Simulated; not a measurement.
# Ti2Tm2Bi2, PBE: a self-consistent calculation at fixed positions

Program: an electronic-structure code (development build), plane waves with its own PAW datasets. The cell is a known structure type with other elements put in, at an estimated volume. It was generated, and needn't be a real material.

## Input

Lengths are in Å, energies in eV and positions fractional. Keys for the starting density, mixing and convergence are left out.

```yaml
crystal:
  lattice:
    - [4.302857, 0.0, 0.0]
    - [0.0, 4.302857, 0.0]
    - [0.0, 0.0, 8.182292]
  atoms:
    - { symbol: Ti, position: [0.75, 0.25, 0.0] }
    - { symbol: Ti, position: [0.25, 0.75, 0.0] }
    - { symbol: Tm, position: [0.25, 0.25, 0.657] }
    - { symbol: Tm, position: [0.75, 0.75, 0.343] }
    - { symbol: Bi, position: [0.25, 0.25, 0.299] }
    - { symbol: Bi, position: [0.75, 0.75, 0.701] }
kpoints:
  mp_grid: { grid: [4, 4, 3], shift: [0.0, 0.0, 0.5] }
magnetization:
  spin_polarized: false
scf:
  occupations: { method: fermi_dirac }
  lower_state_search: "off"
hamiltonian:
  pseudopotentials: { kind: paw }
  xc: pbe
basis:
  ecutwfc: 420
```

## Result

- Free energy: -55617.0411 eV per cell, -9269.5069 eV per atom (its zero depends on the PAW datasets)
- Energy extrapolated to zero smearing: -55616.6226 eV per cell
- Valence electrons: 100
- k-points at the start of the run: 12
- Spin: not polarised

Electrons near each atom are the smooth valence density's integral over a sphere (radii in Å: Ti 1.40, Tm 1.40, Bi 1.40). The spheres may overlap, only waves up to 11 Å⁻¹ are summed, and the values aren't ionic charges.

| Atom | Electrons |
|---|---|
| Ti 1 | 10.57 |
| Ti 2 | 10.57 |
| Tm 3 | 20.97 |
| Tm 4 | 20.97 |
| Bi 5 | 13.07 |
| Bi 6 | 13.07 |

Long-wave Fourier components of the smooth valence density, as its integral over the cell times exp(-iG·r), in electrons:

| h k l | d, Å | Re | Im |
|---|---|---|---|
| 0 0 1 | 8.182 | -9.85 | 0.00 |
| 0 0 2 | 4.091 | -13.4 | 0.00 |
| 0 1 1 | 3.808 | 10.9 | 0.00 |
| 0 1 -1 | 3.808 | -10.9 | 0.00 |
| 1 0 1 | 3.808 | 10.9 | 0.00 |
| 1 0 -1 | 3.808 | -10.9 | 0.00 |
| 1 1 0 | 3.043 | -33.4 | 0.00 |
| 1 -1 0 | 3.043 | 33.4 | 0.00 |
| 0 1 2 | 2.965 | -19.7 | 0.00 |
| 0 1 -2 | 2.965 | 19.7 | 0.00 |
| 1 0 2 | 2.965 | -19.7 | 0.00 |
| 1 0 -2 | 2.965 | 19.7 | 0.00 |
| 1 1 1 | 2.852 | 35.2 | 0.00 |
| 1 1 -1 | 2.852 | 35.2 | 0.00 |

This state isn't known to be the ground state.
